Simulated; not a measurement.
# SeTi, a composed functional: a self-consistent calculation at fixed positions

Program: an electronic-structure code (development build), plane waves with its own PAW datasets. The cell is a crystal's, with a point defect. It was generated, and needn't be a real material.

## Input

Lengths are in Å, energies in eV and positions fractional. Keys for the starting density, mixing and convergence are left out.

```yaml
crystal:
  lattice:
    - [0.138038, 2.469489, 2.587529]
    - [2.699106, 0.007181, 2.718386]
    - [2.737532, 2.638772, -0.031245]
  atoms:
    - { symbol: Se, position: [0.458381, 0.459677, 0.561778] }
    - { symbol: Ti, position: [0.946377, 0.053167, 0.949622], spin: 1.0 }
kpoints:
  mp_grid: { grid: [6, 6, 6], shift: [0, 0, 0] }
magnetization:
  spin_polarized: true
scf:
  occupations: { method: fermi_dirac }
hamiltonian:
  pseudopotentials: { kind: paw }
  xc:
    exchange: pbe
    correlation: pbe
    exx: { coeff: 0.278, omega: 0.29 }
basis:
  ecutwfc: 420
```

## Result

- Free energy: -7971.1185 eV per cell, -3985.5593 eV per atom (its zero depends on the PAW datasets)
- Energy extrapolated to zero smearing: -7971.1123 eV per cell
- Valence electrons: 28
- k-points at the start of the run: 112
- Spin: collinear
- Total spin moment of the cell: about 1.9 μB

Electrons near each atom are the smooth valence density's integral over a sphere (radii in Å: Se 1.40, Ti 1.40). The spheres may overlap, only waves up to 11 Å⁻¹ are summed, and the values aren't ionic charges. The spin moments are the program's own, from other spheres that don't overlap.

| Atom | Electrons | Spin moment, μB |
|---|---|---|
| Se 1 | 15.51 | 0.00 |
| Ti 2 | 11.12 | 1.31 |

Long-wave Fourier components of the smooth valence density, as its integral over the cell times exp(-iG·r), in electrons:

| h k l | d, Å | Re | Im |
|---|---|---|---|
| 0 0 1 | 3.120 | -3.17 | 6.71 |
| 1 1 1 | 3.066 | -3.94 | 0.96 |
| 0 1 0 | 3.053 | -3.69 | -5.29 |
| 1 0 0 | 2.857 | -3.55 | -0.40 |
| 1 1 0 | 2.663 | 15.4 | 4.95 |
| 0 1 1 | 2.643 | 16.6 | -1.45 |
| 1 0 1 | 2.542 | 14.6 | 2.62 |
| 1 2 1 | 1.915 | 11.5 | 2.69 |
| 0 1 -1 | 1.901 | 9.60 | 1.59 |
| 1 1 2 | 1.899 | 10.8 | 0.83 |
| 1 0 -1 | 1.839 | 10.1 | 4.41 |
| 2 1 1 | 1.783 | 9.55 | 5.05 |
| 1 -1 0 | 1.772 | 10.0 | 2.57 |
| 1 2 0 | 1.635 | -1.00 | -5.49 |

This state isn't known to be the ground state.
